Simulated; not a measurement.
# Br2P2Li2, PBE: a self-consistent calculation at fixed positions

Program: an electronic-structure code (development build), plane waves with its own PAW datasets. The cell is a known structure type with other elements put in, at an estimated volume. It was generated, and needn't be a real material.

## Input

Lengths are in Å, energies in eV and positions fractional. Keys for the starting density, mixing and convergence are left out.

```yaml
crystal:
  lattice:
    - [4.625713, 0.0, 0.0]
    - [0.0, 4.625713, 0.0]
    - [0.0, 0.0, 6.66716]
  atoms:
    - { symbol: Br, position: [0.0, 0.0, 0.0] }
    - { symbol: Br, position: [0.5, 0.5, 0.0] }
    - { symbol: P, position: [0.0, 0.5, 0.7638] }
    - { symbol: P, position: [0.5, 0.0, 0.2362] }
    - { symbol: Li, position: [0.0, 0.0, 0.5] }
    - { symbol: Li, position: [0.5, 0.5, 0.5] }
kpoints:
  mp_grid: { grid: [4, 4, 3], shift: [0.0, 0.0, 0.0] }
magnetization:
  spin_polarized: false
scf:
  occupations: { method: fermi_dirac }
  lower_state_search: "off"
hamiltonian:
  pseudopotentials: { kind: paw }
  xc: pbe
basis:
  ecutwfc: 420
```

## Result

- Free energy: -7484.4365 eV per cell, -1247.4061 eV per atom (its zero depends on the PAW datasets)
- Energy extrapolated to zero smearing: -7484.3351 eV per cell
- Valence electrons: 30
- k-points at the start of the run: 12
- Spin: not polarised

Electrons near each atom are the smooth valence density's integral over a sphere (radii in Å: Br 1.40, P 1.39, Li 1.40). The spheres may overlap, only waves up to 11 Å⁻¹ are summed, and the values aren't ionic charges.

| Atom | Electrons |
|---|---|
| Br 1 | 5.97 |
| Br 2 | 5.97 |
| P 3 | 4.03 |
| P 4 | 4.03 |
| Li 5 | 2.42 |
| Li 6 | 2.42 |

Long-wave Fourier components of the smooth valence density, as its integral over the cell times exp(-iG·r), in electrons:

| h k l | d, Å | Re | Im |
|---|---|---|---|
| 0 0 1 | 6.667 | 7.24 | 0.00 |
| 0 1 1 | 3.801 | 0.00 | -5.12 |
| 0 1 -1 | 3.801 | 0.00 | 5.12 |
| 1 0 1 | 3.801 | 0.00 | 5.12 |
| 1 0 -1 | 3.801 | 0.00 | -5.12 |
| 0 0 2 | 3.334 | 6.39 | 0.00 |
| 1 1 0 | 3.271 | 6.18 | 0.00 |
| 1 -1 0 | 3.271 | 6.18 | 0.00 |
| 1 1 1 | 2.937 | 1.58 | 0.00 |
| 1 1 -1 | 2.937 | 1.58 | 0.00 |
| 1 -1 1 | 2.937 | 1.58 | 0.00 |
| 1 -1 -1 | 2.937 | 1.58 | 0.00 |
| 0 1 2 | 2.704 | 0.00 | -0.36 |
| 0 1 -2 | 2.704 | 0.00 | 0.36 |

This state isn't known to be the ground state.
